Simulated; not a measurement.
# YbB2Ru3, r2SCAN +U: a self-consistent calculation at fixed positions

Program: an electronic-structure code (development build), plane waves with its own PAW datasets. The cell matches entry 4331432 of the Crystallography Open Database, at 0.980 times its volume per atom.

## Input

Lengths are in Å, energies in eV and positions fractional. Keys for the starting density, mixing and convergence are left out.

```yaml
crystal:
  lattice:
    - [5.41762084, 0.0, 0.0]
    - [-2.70881042, 4.69179474, 0.0]
    - [0.0, 0.0, 2.98296945]
  atoms:
    - { symbol: Yb, position: [0.0, 0.0, 0.0], spin: 1.0 }
    - { symbol: B, position: [0.3333, 0.6667, 0.0] }
    - { symbol: B, position: [0.6666, 0.3333, 0.0] }
    - { symbol: Ru, position: [0.5, 0.0, 0.5], spin: 2.0 }
    - { symbol: Ru, position: [0.5, 0.5, 0.5], spin: 2.0 }
    - { symbol: Ru, position: [0.0, 0.5, 0.5], spin: 2.0 }
kpoints:
  mp_grid: { grid: [4, 4, 6], shift: [0.0, 0.0, 0.0] }
magnetization:
  spin_polarized: true
scf:
  occupations: { method: methfessel_paxton, width: 0.1099 }
hamiltonian:
  pseudopotentials: { kind: paw }
  xc: r2scan
  hubbard:
    projectors: all-electron-ortho-atomic
    sites:
      - { species: Ru, l: d, u_eff: 2.61 }
      - { species: Yb, l: f, u_eff: 7.46 }
basis:
  ecutwfc: 500
```

## Result

- Free energy: -31785.3701 eV per cell, -5297.5617 eV per atom (its zero depends on the PAW datasets)
- Energy extrapolated to zero smearing: -31785.3707 eV per cell
- Valence electrons: 78
- k-points at the start of the run: 28
- Spin: collinear
- Total spin moment of the cell: about 2.2 μB

Electrons near each atom are the smooth valence density's integral over a sphere (radii in Å: Yb 1.40, B 1.15, Ru 1.40). The spheres may overlap, only waves up to 11 Å⁻¹ are summed, and the values aren't ionic charges. The spin moments are the program's own, from other spheres that don't overlap.

| Atom | Electrons | Spin moment, μB |
|---|---|---|
| Yb 1 | 21.94 | 0.91 |
| B 2 | 3.24 | -0.04 |
| B 3 | 3.24 | -0.04 |
| Ru 4 | 15.69 | 0.42 |
| Ru 5 | 15.69 | 0.42 |
| Ru 6 | 15.69 | 0.42 |

Long-wave Fourier components of the smooth valence density, as its integral over the cell times exp(-iG·r), in electrons:

| h k l | d, Å | Re | Im |
|---|---|---|---|
| 1 0 0 | 4.692 | 4.86 | 0.00 |
| 1 -1 0 | 4.692 | 4.86 | 0.00 |
| 0 1 0 | 4.692 | 4.87 | 0.00 |
| 0 0 1 | 2.983 | -10.0 | 0.00 |
| 2 -1 0 | 2.709 | 8.50 | 0.00 |
| 1 1 0 | 2.709 | 8.50 | 0.00 |
| 1 -2 0 | 2.709 | 8.50 | 0.00 |
| 1 0 1 | 2.517 | 21.4 | 0.00 |
| 1 0 -1 | 2.517 | 21.4 | 0.00 |
| 1 -1 1 | 2.517 | 21.4 | 0.00 |
| 1 -1 -1 | 2.517 | 21.4 | 0.00 |
| 0 1 1 | 2.517 | 21.4 | 0.00 |
| 0 1 -1 | 2.517 | 21.4 | 0.00 |
| 2 0 0 | 2.346 | 34.8 | 0.00 |

A later search on this cell and these settings reached a lower state, so the state above isn't the ground state.
